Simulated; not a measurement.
# Ti2Li2O4, revPBE +U with spin-orbit coupling: a self-consistent calculation at fixed positions

Program: an electronic-structure code (development build), plane waves with its own PAW datasets. The cell is a known structure type with other elements put in, at an estimated volume. It was generated, and needn't be a real material.

## Input

Lengths are in Å, energies in eV and positions fractional. Keys for the starting density, mixing and convergence are left out.

```yaml
crystal:
  lattice:
    - [2.79861657, 0.0, 0.0]
    - [0.0, 5.74389766, 0.0]
    - [0.0, 0.0, 4.56159481]
  atoms:
    - { symbol: Ti, position: [0.25, 0.6347, 0.25], spin: 1, spin_axis: [1.0, 0.0, 0.0] }
    - { symbol: Ti, position: [0.75, 0.3653, 0.75], spin: 1, spin_axis: [-0.5, 0.86602, 0.0] }
    - { symbol: Li, position: [0.25, 0.126, 0.25] }
    - { symbol: Li, position: [0.75, 0.874, 0.75] }
    - { symbol: O, position: [0.25, 0.144, 0.75] }
    - { symbol: O, position: [0.75, 0.856, 0.25] }
    - { symbol: O, position: [0.25, 0.602, 0.75] }
    - { symbol: O, position: [0.75, 0.398, 0.25] }
kpoints:
  mp_grid: { grid: [6, 3, 4], shift: [0.5, 0.0, 0.0] }
magnetization:
  noncollinear: true
  spin_orbit: true
scf:
  occupations: { method: fermi_dirac }
hamiltonian:
  pseudopotentials: { kind: paw_fr }
  xc: revpbe
  hubbard:
    projectors: all-electron-ortho-atomic
    sites: [{ species: Ti, l: d, u_eff: 5.89 }]
basis:
  ecutwfc: 420
```

## Result

- Free energy: -7692.0453 eV per cell, -961.5057 eV per atom (its zero depends on the PAW datasets)
- Energy extrapolated to zero smearing: -7692.0453 eV per cell
- Valence electrons: 54
- k-points at the start of the run: 36
- Spin: spinor wavefunctions
- Total spin moment of the cell: about (0.0, 0.0, 0.0) μB

Electrons near each atom are the smooth valence density's integral over a sphere (radii in Å: Ti 1.40, Li 1.40, O 0.95). The spheres may overlap, only waves up to 11 Å⁻¹ are summed, and the values aren't ionic charges. The spin moments are the program's own, under a smooth weight round each atom that overlaps its neighbours', so an atom can show some of a neighbour's spin and they needn't add up to the total.

| Atom | Electrons | Spin moment (x, y, z), μB |
|---|---|---|
| Ti 1 | 11.97 | 0.18, 0.02, 0.00 |
| Ti 2 | 11.97 | -0.18, -0.02, 0.00 |
| Li 3 | 3.31 | 0.00, 0.00, 0.00 |
| Li 4 | 3.31 | 0.00, 0.00, 0.00 |
| O 5 | 5.86 | -0.03, -0.01, 0.00 |
| O 6 | 5.86 | 0.04, 0.01, 0.00 |
| O 7 | 5.86 | -0.01, 0.00, 0.00 |
| O 8 | 5.86 | 0.02, 0.00, 0.00 |

Eigenvalues of the Hubbard occupation matrices (spin and orbital together):

- Ti 1 3d: 0.08 0.10 0.10 0.12 0.13 0.15 0.16 0.26 0.26 0.99
- Ti 2 3d: 0.08 0.10 0.10 0.12 0.13 0.15 0.16 0.26 0.26 0.99

Long-wave Fourier components of the smooth valence density, as its integral over the cell times exp(-iG·r), in electrons:

| h k l | d, Å | Re | Im |
|---|---|---|---|
| 0 1 0 | 5.744 | -11.8 | 0.00 |
| 0 1 1 | 3.572 | 11.2 | 0.00 |
| 0 1 -1 | 3.572 | -11.2 | 0.00 |
| 0 2 0 | 2.872 | -1.31 | 0.00 |
| 1 1 0 | 2.516 | 5.30 | 0.00 |
| 1 -1 0 | 2.516 | -5.30 | 0.00 |
| 0 2 1 | 2.430 | -0.47 | 0.00 |
| 0 2 -1 | 2.430 | 0.47 | 0.00 |
| 1 0 1 | 2.385 | 0.09 | 0.00 |
| 1 0 -1 | 2.385 | -0.09 | 0.00 |
| 0 0 2 | 2.281 | -29.1 | 0.00 |
| 1 1 1 | 2.203 | 3.69 | 0.00 |
| 1 1 -1 | 2.203 | -3.69 | 0.00 |
| 1 -1 1 | 2.203 | 3.69 | 0.00 |

This state isn't known to be the ground state.
